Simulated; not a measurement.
# Gd2Zn5Ge3, r2SCAN: a self-consistent calculation at fixed positions

Program: an electronic-structure code (development build), plane waves with its own PAW datasets. The cell is a crystal's, with a point defect. It was generated, and needn't be a real material.

## Input

Lengths are in Å, energies in eV and positions fractional. Keys for the starting density, mixing and convergence are left out.

```yaml
crystal:
  lattice:
    - [3.878716, 6.457851, -0.061897]
    - [-3.644707, 6.322746, -0.084287]
    - [0.01188, -0.044784, 3.799458]
  atoms:
    - { symbol: Gd, position: [0.324315, 0.334754, 0.979], spin: 7.0 }
    - { symbol: Gd, position: [0.65102, 0.657215, 0.027655], spin: -7.0 }
    - { symbol: Zn, position: [0.712071, 0.270965, 0.529919] }
    - { symbol: Zn, position: [0.007811, 0.70547, 0.529391] }
    - { symbol: Ge, position: [0.399408, 0.608698, 0.536456] }
    - { symbol: Ge, position: [0.591753, 0.027532, 0.46689] }
    - { symbol: Ge, position: [0.980684, 0.406261, 0.521462] }
    - { symbol: Zn, position: [0.175839, 0.79542, 0.992787] }
    - { symbol: Zn, position: [0.796288, 0.004449, 0.004457] }
    - { symbol: Zn, position: [0.996313, 0.191587, 0.005129] }
kpoints:
  mp_grid: { grid: [3, 3, 5], shift: [0.5, 0.5, 0.5] }
magnetization:
  spin_polarized: true
scf:
  occupations: { method: gaussian, width: 0.16 }
hamiltonian:
  pseudopotentials: { kind: paw }
  xc: r2scan
basis:
  ecutwfc: 500
```

## Result

- Free energy: -48232.2216 eV per cell, -4823.2222 eV per atom (its zero depends on the PAW datasets)
- Energy extrapolated to zero smearing: -48232.2068 eV per cell
- Valence electrons: 138
- k-points at the start of the run: 23
- Spin: collinear
- Total spin moment of the cell: about 0.0 μB

Electrons near each atom are the smooth valence density's integral over a sphere (radii in Å: Gd 1.40, Zn 1.40, Ge 1.40). The spheres may overlap, only waves up to 11 Å⁻¹ are summed, and the values aren't ionic charges. The spin moments are the program's own, from other spheres that don't overlap.

| Atom | Electrons | Spin moment, μB |
|---|---|---|
| Gd 1 | 15.79 | 7.06 |
| Gd 2 | 15.77 | -7.04 |
| Zn 3 | 11.59 | 0.00 |
| Zn 4 | 11.48 | 0.00 |
| Ge 5 | 13.33 | 0.00 |
| Ge 6 | 13.29 | 0.00 |
| Ge 7 | 13.33 | 0.00 |
| Zn 8 | 11.60 | 0.00 |
| Zn 9 | 11.73 | 0.00 |
| Zn 10 | 11.54 | 0.00 |

Long-wave Fourier components of the smooth valence density, as its integral over the cell times exp(-iG·r), in electrons:

| h k l | d, Å | Re | Im |
|---|---|---|---|
| 1 0 0 | 6.585 | 2.95 | 10.8 |
| 1 1 0 | 6.386 | 6.53 | 12.3 |
| 0 1 0 | 6.379 | -10.8 | -2.00 |
| 0 0 1 | 3.799 | 1.85 | 4.59 |
| 2 1 0 | 3.764 | 7.07 | -12.9 |
| 1 -1 0 | 3.760 | -5.50 | 20.2 |
| 1 2 0 | 3.648 | 1.32 | 27.0 |
| 1 0 -1 | 3.299 | -0.53 | -11.7 |
| 1 1 -1 | 3.299 | 5.91 | -12.4 |
| 2 0 0 | 3.293 | 4.09 | -5.50 |
| 0 1 -1 | 3.289 | 11.4 | 6.62 |
| 1 0 1 | 3.282 | 8.17 | -6.09 |
| 0 1 1 | 3.239 | 13.8 | -4.66 |
| 1 1 1 | 3.232 | 1.04 | -3.84 |

This state isn't known to be the ground state.
